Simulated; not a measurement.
# Cs2SbAgCl6, PBE: a self-consistent calculation at fixed positions

Program: an electronic-structure code (development build), plane waves with its own PAW datasets. The cell is strained, with displaced atoms. It was generated, and needn't be a real material.

## Input

Lengths are in Å, energies in eV and positions fractional. Keys for the starting density, mixing and convergence are left out.

```yaml
crystal:
  lattice:
    - [-0.1811, 5.196032, 5.079449]
    - [5.211945, -0.193073, 5.091423]
    - [5.145467, 5.141528, -0.126596]
  atoms:
    - { symbol: Cs, position: [0.25657, 0.249464, 0.255147] }
    - { symbol: Cs, position: [0.746968, 0.746759, 0.754446] }
    - { symbol: Sb, position: [0.985397, 0.997905, 0.009915] }
    - { symbol: Ag, position: [0.503029, 0.487061, 0.497238] }
    - { symbol: Cl, position: [0.760225, 0.25646, 0.240186] }
    - { symbol: Cl, position: [0.24236, 0.763138, 0.244446] }
    - { symbol: Cl, position: [0.227449, 0.746679, 0.763265] }
    - { symbol: Cl, position: [0.761314, 0.25009, 0.752108] }
    - { symbol: Cl, position: [0.236594, 0.253861, 0.751169] }
    - { symbol: Cl, position: [0.737206, 0.758133, 0.255333] }
kpoints:
  mp_grid: { grid: [3, 3, 3], shift: [0.0, 0.0, 0.0] }
magnetization:
  spin_polarized: false
scf:
  occupations: { method: fermi_dirac }
  lower_state_search: "off"
hamiltonian:
  pseudopotentials: { kind: paw }
  xc: pbe
basis:
  ecutwfc: 420
```

## Result

- Free energy: -31906.1065 eV per cell, -3190.6106 eV per atom (its zero depends on the PAW datasets)
- Energy extrapolated to zero smearing: -31906.1064 eV per cell
- Valence electrons: 94
- k-points at the start of the run: 14
- Spin: not polarised

Electrons near each atom are the smooth valence density's integral over a sphere (radii in Å: Cs 1.40, Sb 1.40, Ag 1.40, Cl 1.28). The spheres may overlap, only waves up to 11 Å⁻¹ are summed, and the values aren't ionic charges.

| Atom | Electrons |
|---|---|
| Cs 1 | 6.69 |
| Cs 2 | 6.69 |
| Sb 3 | 12.95 |
| Ag 4 | 17.95 |
| Cl 5 | 6.25 |
| Cl 6 | 6.24 |
| Cl 7 | 6.22 |
| Cl 8 | 6.25 |
| Cl 9 | 6.25 |
| Cl 10 | 6.26 |

Long-wave Fourier components of the smooth valence density, as its integral over the cell times exp(-iG·r), in electrons:

| h k l | d, Å | Re | Im |
|---|---|---|---|
| 0 1 0 | 6.136 | -4.08 | -1.24 |
| 1 0 0 | 6.117 | -2.77 | 1.46 |
| 0 0 1 | 6.038 | -3.36 | -1.04 |
| 1 1 1 | 5.843 | -3.63 | -0.87 |
| 0 1 1 | 5.264 | 27.6 | 0.47 |
| 1 0 1 | 5.260 | 27.7 | 1.85 |
| 1 1 0 | 5.146 | 27.4 | 1.48 |
| 1 -1 0 | 3.812 | 24.2 | -0.48 |
| 0 1 -1 | 3.730 | 23.9 | 2.70 |
| 1 0 -1 | 3.723 | 24.0 | -0.38 |
| 1 2 1 | 3.638 | 23.4 | 2.01 |
| 1 1 2 | 3.635 | 23.5 | 0.94 |
| 2 1 1 | 3.629 | 23.4 | 1.90 |
| 1 -1 1 | 3.225 | -5.13 | 1.22 |

This state isn't known to be the ground state.
